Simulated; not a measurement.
# IRbCl2, revPBE with spin-orbit coupling: a self-consistent calculation at fixed positions

Program: an electronic-structure code (development build), plane waves with its own PAW datasets. The cell is a known structure type with other elements put in, at an estimated volume. It was generated, and needn't be a real material.

## Input

Lengths are in Å, energies in eV and positions fractional. Keys for the starting density, mixing and convergence are left out.

```yaml
crystal:
  lattice:
    - [5.390207, 0.0, 0.0]
    - [1.784209, 5.086349, 0.0]
    - [1.784209, 1.26492, 4.926554]
  atoms:
    - { symbol: I, position: [0.5, 0.5, 0.5] }
    - { symbol: Rb, position: [0.0, 0.0, 0.0] }
    - { symbol: Cl, position: [0.2913, 0.2913, 0.2913] }
    - { symbol: Cl, position: [0.7087, 0.7087, 0.7087] }
kpoints:
  mp_grid: { grid: [4, 4, 4], shift: [0.0, 0.0, 0.0] }
magnetization:
  noncollinear: true
  spin_orbit: true
scf:
  occupations: { method: fermi_dirac }
hamiltonian:
  pseudopotentials: { kind: paw_fr }
  xc: revpbe
basis:
  ecutwfc: 420
```

## Result

- Free energy: -12963.7428 eV per cell, -3240.9357 eV per atom (its zero depends on the PAW datasets)
- Energy extrapolated to zero smearing: -12963.7428 eV per cell
- Valence electrons: 40
- k-points at the start of the run: 13
- Spin: spinor wavefunctions, with every site's spin moment under 0.01 μB

Electrons near each atom are the smooth valence density's integral over a sphere (radii in Å: I 1.40, Rb 1.40, Cl 1.28). The spheres may overlap, only waves up to 11 Å⁻¹ are summed, and the values aren't ionic charges.

| Atom | Electrons |
|---|---|
| I 1 | 15.04 |
| Rb 2 | 7.44 |
| Cl 3 | 6.21 |
| Cl 4 | 6.21 |

Long-wave Fourier components of the smooth valence density, as the integral over the cell of the density times exp(-iG·r), in electrons:

| h k l | d, Å | Re | Im |
|---|---|---|---|
| 0 0 1 | 4.927 | -10.1 | 0.00 |
| 1 0 0 | 4.927 | -10.1 | 0.00 |
| 0 1 0 | 4.927 | -10.1 | 0.00 |
| 0 1 1 | 4.019 | 9.56 | 0.00 |
| 1 0 1 | 4.019 | 9.56 | 0.00 |
| 1 1 0 | 4.019 | 9.56 | 0.00 |
| 1 1 1 | 4.012 | -0.11 | 0.00 |
| 1 0 -1 | 3.118 | 22.0 | 0.00 |
| 0 1 -1 | 3.118 | 22.0 | 0.00 |
| 1 -1 0 | 3.118 | 22.0 | 0.00 |
| 1 1 -1 | 2.634 | -6.76 | 0.00 |
| 1 -1 -1 | 2.634 | -6.76 | 0.00 |
| 1 -1 1 | 2.634 | -6.76 | 0.00 |
| 1 1 2 | 2.628 | 15.5 | 0.00 |

This state isn't known to be the ground state.
